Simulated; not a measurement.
# CNH5, LC-ωPBE: a self-consistent calculation at fixed positions

Program: an electronic-structure code (development build), plane waves with its own PAW datasets. The system is an isolated atom, molecule or cluster in a periodic box.

## Input

Lengths are in Å, energies in eV and positions fractional. Keys for the starting density, mixing and convergence are left out.

```yaml
crystal:
  lattice:
    - [14.036249, 0.0, 0.0]
    - [0.0, 13.188088, 0.0]
    - [0.0, 0.0, 13.794372]
  atoms:
    - { symbol: C, position: [0.554728977, 0.500729988, 0.499859783] }
    - { symbol: "N", position: [0.449344275, 0.501621601, 0.524415275] }
    - { symbol: H, position: [0.590945774, 0.43536161, 0.512634119] }
    - { symbol: H, position: [0.583868871, 0.56463839, 0.538604197] }
    - { symbol: H, position: [0.559595083, 0.518917217, 0.416226789] }
    - { symbol: H, position: [0.447647224, 0.537407872, 0.583773211] }
    - { symbol: H, position: [0.409054226, 0.537512521, 0.473845218] }
kpoints:
  mp_grid: { grid: [1, 1, 1], shift: [0, 0, 0] }
magnetization:
  spin_polarized: false
scf:
  occupations: { method: gaussian, width: 0.1049 }
hamiltonian:
  pseudopotentials: { kind: paw }
  xc: lc_wpbe
basis:
  ecutwfc: 420
```

## Result

- Free energy: -716.9083 eV per cell, -102.4155 eV per atom (its zero depends on the PAW datasets)
- Valence electrons: 14
- k-points at the start of the run: 1
- Spin: not polarised

Electrons near each atom are the smooth valence density's integral over a sphere (radii in Å: C 1.06, N 1.02, H 0.66). The spheres may overlap, only waves up to 11 Å⁻¹ are summed, and the values aren't ionic charges.

| Atom | Electrons |
|---|---|
| C 1 | 4.62 |
| N 2 | 5.50 |
| H 3 | 0.98 |
| H 4 | 0.90 |
| H 5 | 0.79 |
| H 6 | 1.12 |
| H 7 | 0.97 |

Long-wave Fourier components of the smooth valence density, as its integral over the cell times exp(-iG·r), in electrons:

| h k l | d, Å | Re | Im |
|---|---|---|---|
| 1 0 0 | 14.036 | -12.7 | 0.26 |
| 0 0 1 | 13.794 | -13.4 | 0.92 |
| 0 1 0 | 13.188 | -13.4 | 0.51 |
| 1 0 1 | 9.838 | 12.4 | -1.09 |
| 1 0 -1 | 9.838 | 11.7 | 0.59 |
| 1 1 0 | 9.611 | 12.3 | -0.67 |
| 1 -1 0 | 9.611 | 12.1 | 0.26 |
| 0 1 1 | 9.533 | 12.8 | -1.32 |
| 0 1 -1 | 9.533 | 12.9 | 0.41 |
| 1 1 1 | 7.886 | -12.0 | 1.41 |
| 1 1 -1 | 7.886 | -11.4 | -0.19 |
| 1 -1 1 | 7.886 | -11.9 | 0.57 |
| 1 -1 -1 | 7.886 | -11.1 | -1.02 |
| 2 0 0 | 7.018 | 9.16 | -0.32 |

This state isn't known to be the ground state.
